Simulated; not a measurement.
# TlK2O2, PBE: a self-consistent calculation at fixed positions

Program: an electronic-structure code (development build), plane waves with its own PAW datasets. The cell is a crystal's, with a point defect. It was generated, and needn't be a real material.

## Input

Lengths are in Å, energies in eV and positions fractional. Keys for the starting density, mixing and convergence are left out.

```yaml
crystal:
  lattice:
    - [0.013495, 3.790406, -0.029767]
    - [6.395299, -1.87122, 0.025409]
    - [1.76632, 0.056201, -6.166618]
  atoms:
    - { symbol: Tl, position: [0.341407, 0.745588, 0.825457] }
    - { symbol: K, position: [0.122331, 0.243323, 0.62087] }
    - { symbol: K, position: [0.866607, 0.752115, 0.325804] }
    - { symbol: O, position: [0.717194, 0.503547, 0.745386] }
    - { symbol: O, position: [0.276307, 0.484787, 0.251747] }
kpoints:
  mp_grid: { grid: [5, 3, 3], shift: [0.5, 0.5, 0.5] }
magnetization:
  spin_polarized: false
scf:
  occupations: { method: methfessel_paxton, width: 0.0111 }
  lower_state_search: "off"
hamiltonian:
  pseudopotentials: { kind: paw }
  xc: pbe
basis:
  ecutwfc: 420
```

## Result

- Free energy: -15652.1688 eV per cell, -3130.4338 eV per atom (its zero depends on the PAW datasets)
- Energy extrapolated to zero smearing: -15652.1687 eV per cell
- Valence electrons: 43
- k-points at the start of the run: 23
- Spin: not polarised

Electrons near each atom are the smooth valence density's integral over a sphere (radii in Å: Tl 1.40, K 1.40, O 0.95). The spheres may overlap, only waves up to 11 Å⁻¹ are summed, and the values aren't ionic charges.

| Atom | Electrons |
|---|---|
| Tl 1 | 11.15 |
| K 2 | 7.88 |
| K 3 | 7.86 |
| O 4 | 5.40 |
| O 5 | 5.37 |

Long-wave Fourier components of the smooth valence density, as its integral over the cell times exp(-iG·r), in electrons:

| h k l | d, Å | Re | Im |
|---|---|---|---|
| 0 0 1 | 6.169 | -4.10 | 8.23 |
| 0 1 0 | 6.157 | -11.6 | 10.4 |
| 0 1 1 | 5.114 | 1.24 | 6.45 |
| 0 1 -1 | 3.861 | -1.37 | 5.42 |
| 1 0 0 | 3.625 | 1.77 | -6.63 |
| 1 -1 0 | 3.620 | 4.30 | 4.70 |
| 1 0 1 | 3.265 | -3.93 | -6.45 |
| 1 -1 -1 | 3.215 | -7.32 | 7.42 |
| 0 1 2 | 3.121 | -6.14 | -7.29 |
| 0 2 1 | 3.117 | 4.44 | -4.95 |
| 0 0 2 | 3.084 | -16.2 | 4.56 |
| 0 2 0 | 3.079 | -8.49 | 0.21 |
| 1 -1 1 | 3.037 | -7.30 | -5.35 |
| 1 0 -1 | 3.002 | -8.03 | 2.20 |

This state isn't known to be the ground state.
